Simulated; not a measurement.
# Yb4S8Na4, PBE: a self-consistent calculation at fixed positions

Program: an electronic-structure code (development build), plane waves with its own PAW datasets. The cell is a slab in vacuum. It was generated, and needn't be a real material.

## Input

Lengths are in Å, energies in eV and positions fractional. Keys for the starting density, mixing and convergence are left out.

```yaml
crystal:
  lattice:
    - [7.170081, 0.0, 0.0]
    - [-1.148953, 3.798009, 0.0]
    - [0.0, 0.0, 23.8692]
  atoms:
    - { symbol: Yb, position: [0.036127, 0.82144, 0.047248] }
    - { symbol: Yb, position: [0.118281, 0.373472, 0.204038] }
    - { symbol: Yb, position: [0.151627, 0.90831, 0.333779] }
    - { symbol: Yb, position: [0.305519, 0.439088, 0.499339] }
    - { symbol: S, position: [0.833208, 0.204068, 0.010809] }
    - { symbol: S, position: [0.832052, 0.720324, 0.161413] }
    - { symbol: S, position: [0.959963, 0.281516, 0.298493] }
    - { symbol: S, position: [0.04168, 0.90782, 0.446334] }
    - { symbol: S, position: [0.26454, 0.413006, 0.098899] }
    - { symbol: S, position: [0.392467, 0.032688, 0.232747] }
    - { symbol: S, position: [0.417706, 0.636057, 0.383613] }
    - { symbol: S, position: [0.49546, 0.998026, 0.523334] }
    - { symbol: Na, position: [0.535498, 0.033643, 0.114736] }
    - { symbol: Na, position: [0.648315, 0.654108, 0.277677] }
    - { symbol: Na, position: [0.702341, 0.125951, 0.401405] }
    - { symbol: Na, position: [0.781562, 0.7496, 0.554387] }
kpoints:
  mp_grid: { grid: [3, 5, 1], shift: [0.5, 0.0, 0.0] }
magnetization:
  spin_polarized: false
scf:
  occupations: { method: fermi_dirac }
  lower_state_search: "off"
hamiltonian:
  pseudopotentials: { kind: paw }
  xc: pbe
basis:
  ecutwfc: 420
```

## Result

- Free energy: -68361.8528 eV per cell, -4272.6158 eV per atom (its zero depends on the PAW datasets)
- Energy extrapolated to zero smearing: -68361.4369 eV per cell
- Valence electrons: 180
- k-points at the start of the run: 8
- Spin: not polarised

Electrons near each atom are the smooth valence density's integral over a sphere (radii in Å: Yb 1.40, S 1.32, Na 1.40). The spheres may overlap, only waves up to 11 Å⁻¹ are summed, and the values aren't ionic charges.

| Atom | Electrons |
|---|---|
| Yb 1 | 21.98 |
| Yb 2 | 21.99 |
| Yb 3 | 22.07 |
| Yb 4 | 22.16 |
| S 5 | 5.27 |
| S 6 | 5.16 |
| S 7 | 5.56 |
| S 8 | 5.24 |
| S 9 | 5.31 |
| S 10 | 5.28 |
| S 11 | 5.29 |
| S 12 | 5.52 |
| Na 13 | 8.25 |
| Na 14 | 8.25 |
| Na 15 | 8.32 |
| Na 16 | 8.21 |

Long-wave Fourier components of the smooth valence density, as the integral over the cell of the density times exp(-iG·r), in electrons:

| h k l | d, Å | Re | Im |
|---|---|---|---|
| 0 0 1 | 23.869 | -19.8 | -92.9 |
| 0 0 2 | 11.935 | 19.4 | -9.71 |
| 0 0 3 | 7.956 | -9.43 | -9.15 |
| 1 0 0 | 6.863 | 29.4 | -35.7 |
| 1 0 1 | 6.596 | 2.36 | -10.4 |
| 1 0 -1 | 6.596 | 50.9 | 34.7 |
| 0 0 4 | 5.967 | 25.2 | -28.0 |
| 1 0 2 | 5.949 | -2.31 | -3.74 |
| 1 0 -2 | 5.949 | -9.32 | 5.76 |
| 1 0 3 | 5.197 | 22.3 | 9.38 |
| 1 0 -3 | 5.197 | 27.2 | 16.8 |
| 0 0 5 | 4.774 | -12.3 | -0.48 |
| 1 0 4 | 4.503 | 7.46 | -24.6 |
| 1 0 -4 | 4.503 | 6.09 | -3.28 |

This state isn't known to be the ground state.
